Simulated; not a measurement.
# Ba2O6TbSb, a composed functional: a self-consistent calculation at fixed positions

Program: an electronic-structure code (development build), plane waves with its own PAW datasets. The cell is strained, with displaced atoms. It was generated, and needn't be a real material.

## Input

Lengths are in Å, energies in eV and positions fractional. Keys for the starting density, mixing and convergence are left out.

```yaml
crystal:
  lattice:
    - [0.119831, 4.389826, 4.433112]
    - [4.201153, 0.149314, 4.403629]
    - [4.281772, 4.440962, 0.068696]
  atoms:
    - { symbol: Ba, position: [0.221822, 0.246126, 0.275483] }
    - { symbol: Ba, position: [0.736208, 0.75703, 0.721065] }
    - { symbol: O, position: [0.752241, 0.222979, 0.236135] }
    - { symbol: O, position: [0.224665, 0.759046, 0.234249] }
    - { symbol: O, position: [0.222771, 0.771594, 0.781662] }
    - { symbol: O, position: [0.756302, 0.184596, 0.792574] }
    - { symbol: O, position: [0.217776, 0.250613, 0.799285] }
    - { symbol: O, position: [0.734541, 0.756737, 0.238718] }
    - { symbol: Tb, position: [0.498109, 0.472325, 0.51696] }
    - { symbol: Sb, position: [0.01965, 0.033653, 0.969035] }
kpoints:
  mp_grid: { grid: [4, 4, 4], shift: [0.5, 0.0, 0.0] }
magnetization:
  spin_polarized: false
scf:
  occupations: { method: fermi_dirac, width: 0.0194 }
  lower_state_search: standard
hamiltonian:
  pseudopotentials: { kind: paw }
  xc: { exchange: r2scan, correlation: pbesol }
basis:
  ecutwfc: 500
```

## Result

- Free energy: -31851.7569 eV per cell, -3185.1757 eV per atom (its zero depends on the PAW datasets)
- Energy extrapolated to zero smearing: -31851.7569 eV per cell
- Valence electrons: 90
- k-points at the start of the run: 32
- Spin: not polarised

Electrons near each atom are the smooth valence density's integral over a sphere (radii in Å: Ba 1.40, O 0.95, Tb 1.40, Sb 1.40). The spheres may overlap, only waves up to 11 Å⁻¹ are summed, and the values aren't ionic charges.

| Atom | Electrons |
|---|---|
| Ba 1 | 7.33 |
| Ba 2 | 7.33 |
| O 3 | 5.79 |
| O 4 | 5.71 |
| O 5 | 5.78 |
| O 6 | 5.74 |
| O 7 | 5.87 |
| O 8 | 5.63 |
| Tb 9 | 16.86 |
| Sb 10 | 14.06 |

Long-wave Fourier components of the smooth valence density, as its integral over the cell times exp(-iG·r), in electrons:

| h k l | d, Å | Re | Im |
|---|---|---|---|
| 1 1 1 | 5.095 | -1.00 | -2.40 |
| 0 0 1 | 4.991 | -0.13 | 3.13 |
| 1 0 0 | 4.905 | -0.39 | -1.19 |
| 0 1 0 | 4.863 | 1.30 | -4.34 |
| 1 1 0 | 4.383 | 23.8 | -0.17 |
| 1 0 1 | 4.336 | 25.3 | -1.36 |
| 0 1 1 | 4.178 | 24.9 | 0.67 |
| 2 1 1 | 3.117 | 18.3 | -1.72 |
| 1 1 2 | 3.082 | 18.4 | -0.35 |
| 0 1 -1 | 3.049 | 18.1 | -2.78 |
| 1 2 1 | 3.037 | 17.1 | 3.35 |
| 1 0 -1 | 3.012 | 18.0 | -2.84 |
| 1 -1 0 | 2.941 | 17.9 | 1.83 |
| 2 2 1 | 2.663 | -1.18 | -6.27 |

This state isn't known to be the ground state.
